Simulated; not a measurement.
# InLi2, PBEsol: a self-consistent calculation at fixed positions

Program: an electronic-structure code (development build), plane waves with its own PAW datasets. The cell is a crystal's, with a point defect. It was generated, and needn't be a real material.

## Input

Lengths are in Å, energies in eV and positions fractional. Keys for the starting density, mixing and convergence are left out.

```yaml
crystal:
  lattice:
    - [-0.132922, 3.31578, 3.405874]
    - [3.250386, 0.045671, 3.227281]
    - [3.249078, 3.135879, 0.04698]
  atoms:
    - { symbol: In, position: [0.006569, 0.023894, 0.978096] }
    - { symbol: Li, position: [0.263145, 0.206414, 0.236882] }
    - { symbol: Li, position: [0.443459, 0.435576, 0.547579] }
kpoints:
  mp_grid: { grid: [5, 5, 5], shift: [0.5, 0.5, 0.0] }
magnetization:
  spin_polarized: false
scf:
  occupations: { method: fermi_dirac }
  lower_state_search: "off"
hamiltonian:
  pseudopotentials: { kind: paw }
  xc: pbesol
basis:
  ecutwfc: 420
```

## Result

- Free energy: -5931.1241 eV per cell, -1977.0414 eV per atom (its zero depends on the PAW datasets)
- Energy extrapolated to zero smearing: -5931.0999 eV per cell
- Valence electrons: 19
- k-points at the start of the run: 63
- Spin: not polarised

Electrons near each atom are the smooth valence density's integral over a sphere (radii in Å: In 1.40, Li 1.40). The spheres may overlap, only waves up to 11 Å⁻¹ are summed, and the values aren't ionic charges.

| Atom | Electrons |
|---|---|
| In 1 | 11.40 |
| Li 2 | 2.72 |
| Li 3 | 2.52 |

Long-wave Fourier components of the smooth valence density, as its integral over the cell times exp(-iG·r), in electrons:

| h k l | d, Å | Re | Im |
|---|---|---|---|
| 1 0 0 | 3.965 | 7.10 | -3.20 |
| 1 1 1 | 3.759 | 6.55 | 0.52 |
| 0 1 0 | 3.687 | 7.45 | -4.07 |
| 0 0 1 | 3.681 | 6.98 | -0.16 |
| 0 1 1 | 3.312 | 8.22 | -0.57 |
| 1 1 0 | 3.285 | 7.38 | -0.62 |
| 1 0 1 | 3.195 | 7.81 | 0.86 |
| 1 0 -1 | 2.378 | 8.66 | -0.34 |
| 2 1 1 | 2.373 | 8.50 | 0.91 |
| 1 -1 0 | 2.346 | 8.94 | -0.01 |
| 1 2 1 | 2.290 | 7.93 | 0.87 |
| 1 1 2 | 2.256 | 8.55 | 1.26 |
| 0 1 -1 | 2.216 | 7.96 | -0.24 |
| 1 -1 -1 | 2.047 | 4.07 | 0.82 |

This state isn't known to be the ground state.
